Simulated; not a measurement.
# I2O2BrCl, r2SCAN0: a self-consistent calculation at fixed positions

Program: an electronic-structure code (development build), plane waves with its own PAW datasets. The cell is a crystal's, with a point defect. It was generated, and needn't be a real material.

## Input

Lengths are in Å, energies in eV and positions fractional. Keys for the starting density, mixing and convergence are left out.

```yaml
crystal:
  lattice:
    - [3.987732, -0.00727, -0.016556]
    - [-0.006483, 3.551124, -0.026743]
    - [-0.035364, -0.064053, 8.460836]
  atoms:
    - { symbol: I, position: [0.98988, 0.498443, 0.122644] }
    - { symbol: I, position: [0.473201, 0.015501, 0.897692] }
    - { symbol: O, position: [0.01544, 0.986395, 0.984634] }
    - { symbol: O, position: [0.494934, 0.51681, 0.02256] }
    - { symbol: Br, position: [0.998355, 0.022623, 0.331501] }
    - { symbol: Cl, position: [0.527142, 0.532573, 0.668529] }
kpoints:
  mp_grid: { grid: [3, 3, 1], shift: [0, 0, 0] }
magnetization:
  spin_polarized: false
scf:
  occupations: { method: fermi_dirac, width: 0.0227 }
hamiltonian:
  pseudopotentials: { kind: paw }
  xc: r2scan0
total_charge: -1
basis:
  ecutwfc: 500
```

## Result

The hybrid ran on the mesh above. Its free energy and density were then corrected to a 5×5×2 mesh, by adding the change that an r2SCAN run showed between the two meshes.

- Free energy: -20044.5381 eV per cell, -3340.7563 eV per atom (its zero depends on the PAW datasets)
- Valence electrons: 61
- k-points at the start of the run: 5
- Spin: not polarised

Electrons near each atom are the smooth valence density's integral over a sphere (radii in Å: I 1.40, O 0.95, Br 1.40, Cl 1.28). The spheres may overlap, only waves up to 11 Å⁻¹ are summed, and the values aren't ionic charges.

| Atom | Electrons |
|---|---|
| I 1 | 15.58 |
| I 2 | 15.56 |
| O 3 | 5.89 |
| O 4 | 5.89 |
| Br 5 | 6.39 |
| Cl 6 | 6.34 |

Long-wave Fourier components of the smooth valence density, as its integral over the cell times exp(-iG·r), in electrons:

| h k l | d, Å | Re | Im |
|---|---|---|---|
| 0 0 1 | 8.460 | 28.9 | -1.61 |
| 0 0 2 | 4.230 | 8.94 | -1.51 |
| 1 0 0 | 3.988 | -0.39 | -1.04 |
| 1 0 -1 | 3.619 | -1.69 | 18.7 |
| 1 0 1 | 3.595 | 0.55 | -22.6 |
| 0 1 0 | 3.551 | -0.67 | 0.03 |
| 0 1 -1 | 3.292 | 1.66 | -9.03 |
| 0 1 1 | 3.257 | 0.64 | 8.58 |
| 1 0 -2 | 2.914 | -4.77 | 10.5 |
| 1 0 2 | 2.889 | 0.64 | -12.9 |
| 0 0 3 | 2.820 | 3.99 | 1.29 |
| 0 1 -2 | 2.740 | 1.10 | -24.4 |
| 0 1 2 | 2.700 | 4.39 | 24.7 |
| 1 -1 0 | 2.657 | -4.53 | -2.59 |

This state isn't known to be the ground state.
